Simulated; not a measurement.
# Na4In2Sn2, r2SCANh: a self-consistent calculation at fixed positions

Program: an electronic-structure code (development build), plane waves with its own PAW datasets. The cell is a known structure type with other elements put in, then strained and with its atoms displaced. It was generated, and needn't be a real material.

## Input

Lengths are in Å, energies in eV and positions fractional. Keys for the starting density, mixing and convergence are left out.

```yaml
crystal:
  lattice:
    - [5.294959, -0.031568, 0.110422]
    - [-2.674818, 4.691598, 0.035941]
    - [0.220796, 0.210462, 10.571757]
  atoms:
    - { symbol: Na, position: [0.373216, 0.670773, 0.568858] }
    - { symbol: Na, position: [0.668183, 0.330573, 0.050148] }
    - { symbol: Na, position: [0.311449, 0.653128, 0.905377] }
    - { symbol: Na, position: [0.662581, 0.321906, 0.436868] }
    - { symbol: In, position: [0.939229, 0.977255, 0.258828] }
    - { symbol: In, position: [0.967032, 0.973631, 0.76329] }
    - { symbol: Sn, position: [0.348208, 0.708736, 0.248884] }
    - { symbol: Sn, position: [0.650382, 0.335816, 0.764065] }
kpoints:
  mp_grid: { grid: [3, 3, 1], shift: [0, 0, 0] }
magnetization:
  spin_polarized: false
scf:
  occupations: { method: fermi_dirac, width: 0.02 }
hamiltonian:
  pseudopotentials: { kind: paw }
  xc: r2scanh
basis:
  ecutwfc: 500
```

## Result

The hybrid ran on the mesh above. Its free energy and density were then corrected to a 4×4×2 mesh, by adding the change that an r2SCAN run showed between the two meshes.

- Free energy: -29255.3326 eV per cell, -3656.9166 eV per atom (its zero depends on the PAW datasets)
- Valence electrons: 90
- k-points at the start of the run: 5
- Spin: not polarised

Electrons near each atom are the smooth valence density's integral over a sphere (radii in Å: Na 1.40, In 1.40, Sn 1.40). The spheres may overlap, only waves up to 11 Å⁻¹ are summed, and the values aren't ionic charges.

| Atom | Electrons |
|---|---|
| Na 1 | 8.18 |
| Na 2 | 8.20 |
| Na 3 | 8.21 |
| Na 4 | 8.18 |
| In 5 | 11.37 |
| In 6 | 11.35 |
| Sn 7 | 12.19 |
| Sn 8 | 12.20 |

Long-wave Fourier components of the smooth valence density, as its integral over the cell times exp(-iG·r), in electrons:

| h k l | d, Å | Re | Im |
|---|---|---|---|
| 0 0 1 | 10.559 | 1.18 | 2.38 |
| 0 0 2 | 5.279 | -24.0 | 7.11 |
| 0 1 0 | 4.673 | -3.45 | 3.71 |
| 1 -1 0 | 4.630 | -5.92 | 1.91 |
| 1 0 0 | 4.579 | -9.42 | 6.38 |
| 0 1 1 | 4.337 | 7.32 | -5.85 |
| 1 0 1 | 4.289 | -2.67 | -0.61 |
| 1 -1 1 | 4.268 | 7.10 | -0.03 |
| 1 -1 -1 | 4.214 | -9.98 | -4.81 |
| 0 1 -1 | 4.212 | -9.00 | 2.65 |
| 1 0 -1 | 4.118 | 6.79 | 0.78 |
| 0 1 2 | 3.570 | -17.0 | -6.80 |
| 1 0 2 | 3.559 | -15.6 | 0.84 |
| 0 0 3 | 3.519 | -5.17 | 1.90 |

This state isn't known to be the ground state.
